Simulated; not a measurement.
# Au8Ta4, r2SCAN: a self-consistent calculation at fixed positions

Program: an electronic-structure code (development build), plane waves with its own PAW datasets. The cell is a known structure type with other elements put in, then strained and with its atoms displaced. It was generated, and needn't be a real material.

## Input

Lengths are in Å, energies in eV and positions fractional. Keys for the starting density, mixing and convergence are left out.

```yaml
crystal:
  lattice:
    - [2.556813, 4.484888, -0.035879]
    - [-2.629602, 4.526913, -0.009125]
    - [-0.043942, -0.042676, 8.595207]
  atoms:
    - { symbol: Au, position: [0.996108, 0.971811, 0.011776] }
    - { symbol: Au, position: [0.979345, 0.014107, 0.489869] }
    - { symbol: Au, position: [0.818407, 0.847171, 0.258805] }
    - { symbol: Au, position: [0.161402, 0.663101, 0.720311] }
    - { symbol: Au, position: [0.312706, 0.85041, 0.255974] }
    - { symbol: Au, position: [0.254637, 0.104531, 0.741073] }
    - { symbol: Au, position: [0.798734, 0.3436, 0.264497] }
    - { symbol: Au, position: [0.668574, 0.140567, 0.763436] }
    - { symbol: Ta, position: [0.333933, 0.311236, 0.061941] }
    - { symbol: Ta, position: [0.695274, 0.638354, 0.566696] }
    - { symbol: Ta, position: [0.33047, 0.303515, 0.461335] }
    - { symbol: Ta, position: [0.696694, 0.68776, 0.94898] }
kpoints:
  mp_grid: { grid: [4, 4, 2], shift: [0.0, 0.5, 0.0] }
magnetization:
  spin_polarized: false
scf:
  occupations: { method: cold, width: 0.0154 }
  lower_state_search: "off"
hamiltonian:
  pseudopotentials: { kind: paw }
  xc: r2scan
basis:
  ecutwfc: 500
```

## Result

- Free energy: -145076.8853 eV per cell, -12089.7404 eV per atom (its zero depends on the PAW datasets)
- Energy extrapolated to zero smearing: -145076.8850 eV per cell
- Valence electrons: 204
- k-points at the start of the run: 16
- Spin: not polarised

Electrons near each atom are the smooth valence density's integral over a sphere (radii in Å: Au 1.40, Ta 1.40). The spheres may overlap, only waves up to 11 Å⁻¹ are summed, and the values aren't ionic charges.

| Atom | Electrons |
|---|---|
| Au 1 | 18.28 |
| Au 2 | 18.49 |
| Au 3 | 18.43 |
| Au 4 | 18.32 |
| Au 5 | 18.39 |
| Au 6 | 18.47 |
| Au 7 | 18.36 |
| Au 8 | 18.52 |
| Ta 9 | 10.93 |
| Ta 10 | 11.02 |
| Ta 11 | 11.04 |
| Ta 12 | 11.01 |

Long-wave Fourier components of the smooth valence density, as its integral over the cell times exp(-iG·r), in electrons:

| h k l | d, Å | Re | Im |
|---|---|---|---|
| 0 0 1 | 8.595 | -6.20 | -1.54 |
| 0 1 0 | 4.526 | 36.8 | 3.68 |
| 1 1 0 | 4.505 | 18.7 | 7.92 |
| 1 0 0 | 4.463 | 19.9 | 3.14 |
| 0 0 2 | 4.297 | -30.0 | -2.91 |
| 0 1 1 | 4.012 | 12.2 | 4.15 |
| 1 1 -1 | 4.007 | 13.9 | 12.9 |
| 0 1 -1 | 3.998 | -5.99 | 2.14 |
| 1 0 -1 | 3.984 | -19.1 | 7.98 |
| 1 1 1 | 3.974 | -19.3 | -5.10 |
| 1 0 1 | 3.939 | 14.4 | -4.17 |
| 1 1 -2 | 3.125 | -1.50 | 0.14 |
| 0 1 2 | 3.123 | -0.03 | 1.48 |
| 1 0 -2 | 3.117 | 21.5 | 3.32 |

This state isn't known to be the ground state.
